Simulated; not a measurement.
# MnGa6Gd2, PBE: a self-consistent calculation at fixed positions

Program: an electronic-structure code (development build), plane waves with its own PAW datasets. The cell is strained, with displaced atoms. It was generated, and needn't be a real material.

## Input

Lengths are in Å, energies in eV and positions fractional. Keys for the starting density, mixing and convergence are left out.

```yaml
crystal:
  lattice:
    - [-0.017722, 4.245766, 4.317492]
    - [4.406553, -0.064779, 4.364549]
    - [4.369365, 4.255634, -0.027591]
  atoms:
    - { symbol: Mn, position: [0.465457, 0.484765, 0.55173] }
    - { symbol: Ga, position: [0.824803, 0.246428, 0.201036] }
    - { symbol: Ga, position: [0.229061, 0.757412, 0.228285] }
    - { symbol: Ga, position: [0.199944, 0.747548, 0.779254] }
    - { symbol: Ga, position: [0.780363, 0.181181, 0.816828] }
    - { symbol: Ga, position: [0.217517, 0.247432, 0.767171] }
    - { symbol: Ga, position: [0.745781, 0.754213, 0.215542] }
    - { symbol: Gd, position: [0.27884, 0.250451, 0.21692] }
    - { symbol: Gd, position: [0.759296, 0.796485, 0.726663] }
kpoints:
  mp_grid: { grid: [4, 4, 4], shift: [0.0, 0.5, 0.5] }
magnetization:
  spin_polarized: true
scf:
  occupations: { method: fermi_dirac }
hamiltonian:
  pseudopotentials: { kind: paw }
  xc: pbe
basis:
  ecutwfc: 420
```

## Result

- Free energy: -45263.9016 eV per cell, -5029.3224 eV per atom (its zero depends on the PAW datasets)
- Energy extrapolated to zero smearing: -45263.8367 eV per cell
- Valence electrons: 129
- k-points at the start of the run: 32
- Spin: collinear
- Total spin moment of the cell: about 15.9 μB

Electrons near each atom are the smooth valence density's integral over a sphere (radii in Å: Mn 1.40, Ga 1.40, Gd 1.40). The spheres may overlap, only waves up to 11 Å⁻¹ are summed, and the values aren't ionic charges. The spin moments are the program's own, from other spheres that don't overlap.

| Atom | Electrons | Spin moment, μB |
|---|---|---|
| Mn 1 | 15.06 | 1.86 |
| Ga 2 | 12.16 | -0.02 |
| Ga 3 | 12.08 | -0.02 |
| Ga 4 | 12.40 | -0.02 |
| Ga 5 | 12.27 | -0.02 |
| Ga 6 | 12.44 | -0.01 |
| Ga 7 | 12.19 | -0.03 |
| Gd 8 | 15.84 | 6.89 |
| Gd 9 | 15.87 | 6.88 |

Long-wave Fourier components of the smooth valence density, as its integral over the cell times exp(-iG·r), in electrons:

| h k l | d, Å | Re | Im |
|---|---|---|---|
| 0 1 0 | 5.074 | -3.12 | -0.86 |
| 0 0 1 | 5.017 | 3.65 | 4.02 |
| 1 0 0 | 5.000 | -0.40 | -3.14 |
| 1 1 1 | 4.973 | -16.2 | 0.36 |
| 0 1 1 | 4.396 | 7.60 | -3.23 |
| 1 1 0 | 4.354 | 5.81 | 11.0 |
| 1 0 1 | 4.282 | 8.81 | 3.65 |
| 1 2 1 | 3.100 | 12.1 | -3.39 |
| 1 0 -1 | 3.087 | 15.0 | 2.36 |
| 1 -1 0 | 3.087 | 16.1 | 9.55 |
| 0 1 -1 | 3.080 | 14.4 | -7.36 |
| 1 1 2 | 3.049 | 13.8 | 2.95 |
| 2 1 1 | 3.027 | 11.6 | -8.29 |
| 0 2 1 | 2.659 | -18.3 | 2.30 |

This state isn't known to be the ground state.
